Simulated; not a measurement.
# Sn4Zr4F24, r2SCAN: a self-consistent calculation at fixed positions

Program: an electronic-structure code (development build), plane waves with its own PAW datasets. The cell is a slab in vacuum. It was generated, and needn't be a real material.

## Input

Lengths are in Å, energies in eV and positions fractional. Keys for the starting density, mixing and convergence are left out.

```yaml
crystal:
  lattice:
    - [5.477462, 0.0, 0.0]
    - [-0.025027, -6.866, 0.0]
    - [0.0, 0.0, 21.166516]
  atoms:
    - { symbol: Sn, position: [0.044529, 0.386069, 0.2459] }
    - { symbol: Sn, position: [0.045811, 0.940316, 0.56823] }
    - { symbol: Sn, position: [0.973484, 0.124175, 0.099391] }
    - { symbol: Sn, position: [0.035894, 0.638828, 0.407248] }
    - { symbol: Zr, position: [0.508697, 0.607036, 0.105467] }
    - { symbol: Zr, position: [0.470691, 0.175249, 0.409715] }
    - { symbol: Zr, position: [0.543683, 0.900106, 0.248692] }
    - { symbol: Zr, position: [0.575322, 0.463171, 0.568044] }
    - { symbol: F, position: [0.220785, 0.452408, 0.144264] }
    - { symbol: F, position: [0.203488, 0.02065, 0.47135] }
    - { symbol: F, position: [0.229676, 0.777144, 0.027625] }
    - { symbol: F, position: [0.21661, 0.326544, 0.358145] }
    - { symbol: F, position: [0.789736, 0.037635, 0.19032] }
    - { symbol: F, position: [0.791177, 0.586739, 0.505146] }
    - { symbol: F, position: [0.769551, 0.759621, 0.296052] }
    - { symbol: F, position: [0.836384, 0.211999, 0.002755] }
    - { symbol: F, position: [0.692002, 0.669235, 0.184116] }
    - { symbol: F, position: [0.702928, 0.217322, 0.488794] }
    - { symbol: F, position: [0.739725, 0.558731, 0.015717] }
    - { symbol: F, position: [0.674434, 0.105218, 0.308868] }
    - { symbol: F, position: [0.334314, 0.845672, 0.168938] }
    - { symbol: F, position: [0.344705, 0.418427, 0.466327] }
    - { symbol: F, position: [0.311151, 0.367878, 0.022627] }
    - { symbol: F, position: [0.339856, 0.934345, 0.341933] }
    - { symbol: F, position: [0.698894, 0.366093, 0.108804] }
    - { symbol: F, position: [0.740894, 0.921891, 0.428586] }
    - { symbol: F, position: [0.648308, 0.89163, 0.074333] }
    - { symbol: F, position: [0.705095, 0.410793, 0.396411] }
    - { symbol: F, position: [0.358568, 0.158795, 0.228436] }
    - { symbol: F, position: [0.306327, 0.716333, 0.542449] }
    - { symbol: F, position: [0.340213, 0.621687, 0.281308] }
    - { symbol: F, position: [0.337565, 0.211774, 0.568851] }
kpoints:
  mp_grid: { grid: [4, 3, 1], shift: [0.5, 0.5, 0.0] }
magnetization:
  spin_polarized: false
scf:
  occupations: { method: fermi_dirac }
  lower_state_search: "off"
hamiltonian:
  pseudopotentials: { kind: paw }
  xc: r2scan
basis:
  ecutwfc: 500
```

## Result

- Free energy: -60387.3990 eV per cell, -1887.1062 eV per atom (its zero depends on the PAW datasets)
- Energy extrapolated to zero smearing: -60387.1153 eV per cell
- Valence electrons: 272
- k-points at the start of the run: 6
- Spin: not polarised

Electrons near each atom are the smooth valence density's integral over a sphere (radii in Å: Sn 1.40, Zr 1.40, F 0.96). The spheres may overlap, only waves up to 11 Å⁻¹ are summed, and the values aren't ionic charges.

| Atom | Electrons |
|---|---|
| Sn 1 | 11.76 |
| Sn 2 | 11.84 |
| Sn 3 | 11.79 |
| Sn 4 | 11.71 |
| Zr 5 | 9.95 |
| Zr 6 | 9.78 |
| Zr 7 | 10.40 |
| Zr 8 | 9.74 |
| F 9 | 6.74 |
| F 10 | 6.71 |
| F 11 | 6.53 |
| F 12 | 6.74 |
| F 13 | 6.76 |
| F 14 | 6.74 |
| F 15 | 6.81 |
| F 16 | 6.52 |
| F 17 | 6.80 |
| F 18 | 6.73 |
| F 19 | 6.52 |
| F 20 | 6.77 |
| F 21 | 6.77 |
| F 22 | 6.74 |
| F 23 | 6.50 |
| F 24 | 6.73 |
| F 25 | 6.78 |
| F 26 | 6.68 |
| F 27 | 6.68 |
| F 28 | 6.74 |
| F 29 | 6.74 |
| F 30 | 6.70 |
| F 31 | 6.70 |
| F 32 | 6.70 |

Long-wave Fourier components of the smooth valence density, as its integral over the cell times exp(-iG·r), in electrons:

| h k l | d, Å | Re | Im |
|---|---|---|---|
| 0 0 1 | 21.166 | -36.5 | -123 |
| 0 0 2 | 10.583 | 41.0 | -28.7 |
| 0 0 3 | 7.056 | -18.7 | -12.2 |
| 0 1 0 | 6.866 | -4.02 | -6.51 |
| 0 1 1 | 6.531 | -4.58 | 0.58 |
| 0 1 -1 | 6.531 | -6.04 | 5.76 |
| 0 1 2 | 5.760 | -7.70 | -8.64 |
| 0 1 -2 | 5.760 | -18.5 | -10.8 |
| 1 0 0 | 5.477 | -20.4 | 1.81 |
| 1 0 1 | 5.303 | 8.75 | 28.0 |
| 1 0 -1 | 5.303 | -0.77 | -0.20 |
| 0 0 4 | 5.292 | 13.9 | -25.4 |
| 0 1 3 | 4.921 | -9.37 | 7.89 |
| 0 1 -3 | 4.921 | 7.45 | -11.8 |

This state isn't known to be the ground state.
